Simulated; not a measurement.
# Cr2B6Nd, PBE: a self-consistent calculation at fixed positions

Program: an electronic-structure code (development build), plane waves with its own PAW datasets. The cell is a known structure type with other elements put in, at an estimated volume. It was generated, and needn't be a real material.

## Input

Lengths are in Å, energies in eV and positions fractional. Keys for the starting density, mixing and convergence are left out.

```yaml
crystal:
  lattice:
    - [0.0, 0.0, 3.095548]
    - [3.273177, -4.150349, 1.547774]
    - [3.273177, 4.150349, -1.547774]
  atoms:
    - { symbol: Cr, position: [0.152, 0.848, 0.152] }
    - { symbol: Cr, position: [0.848, 0.152, 0.848] }
    - { symbol: B, position: [0.33, 0.88, 0.54] }
    - { symbol: B, position: [0.67, 0.12, 0.46] }
    - { symbol: B, position: [0.67, 0.54, 0.88] }
    - { symbol: B, position: [0.33, 0.46, 0.12] }
    - { symbol: B, position: [0.5, 0.865, 0.865] }
    - { symbol: B, position: [0.5, 0.135, 0.135] }
    - { symbol: Nd, position: [0.0, 0.5, 0.5] }
kpoints:
  mp_grid: { grid: [6, 4, 4], shift: [0.0, 0.0, 0.0] }
magnetization:
  spin_polarized: false
scf:
  occupations: { method: fermi_dirac, width: 0.0123 }
  lower_state_search: "off"
hamiltonian:
  pseudopotentials: { kind: paw }
  xc: pbe
basis:
  ecutwfc: 420
```

## Result

- Free energy: -15022.3343 eV per cell, -1669.1483 eV per atom (its zero depends on the PAW datasets)
- Energy extrapolated to zero smearing: -15022.3291 eV per cell
- Valence electrons: 60
- k-points at the start of the run: 34
- Spin: not polarised

Electrons near each atom are the smooth valence density's integral over a sphere (radii in Å: Cr 1.40, B 1.15, Nd 1.40). The spheres may overlap, only waves up to 11 Å⁻¹ are summed, and the values aren't ionic charges.

| Atom | Electrons |
|---|---|
| Cr 1 | 14.25 |
| Cr 2 | 14.25 |
| B 3 | 3.07 |
| B 4 | 3.07 |
| B 5 | 3.07 |
| B 6 | 3.07 |
| B 7 | 3.51 |
| B 8 | 3.51 |
| Nd 9 | 11.99 |

Long-wave Fourier components of the smooth valence density, as its integral over the cell times exp(-iG·r), in electrons:

| h k l | d, Å | Re | Im |
|---|---|---|---|
| 0 0 1 | 5.140 | 5.31 | 0.00 |
| 0 1 0 | 5.140 | 5.31 | 0.00 |
| 0 1 -1 | 4.150 | 1.46 | 0.00 |
| 0 1 1 | 3.273 | 21.3 | 0.00 |
| 1 0 0 | 2.900 | 11.6 | 0.00 |
| 1 1 -1 | 2.900 | 11.6 | 0.00 |
| 1 0 -1 | 2.798 | 11.7 | 0.00 |
| 1 1 0 | 2.798 | 11.7 | 0.00 |
| 0 0 2 | 2.570 | 1.19 | 0.00 |
| 0 2 0 | 2.570 | 1.19 | 0.00 |
| 0 1 -2 | 2.549 | -18.5 | 0.00 |
| 0 2 -1 | 2.549 | -18.5 | 0.00 |
| 1 0 1 | 2.320 | -11.0 | 0.00 |
| 1 1 -2 | 2.320 | -11.0 | 0.00 |

This state isn't known to be the ground state.
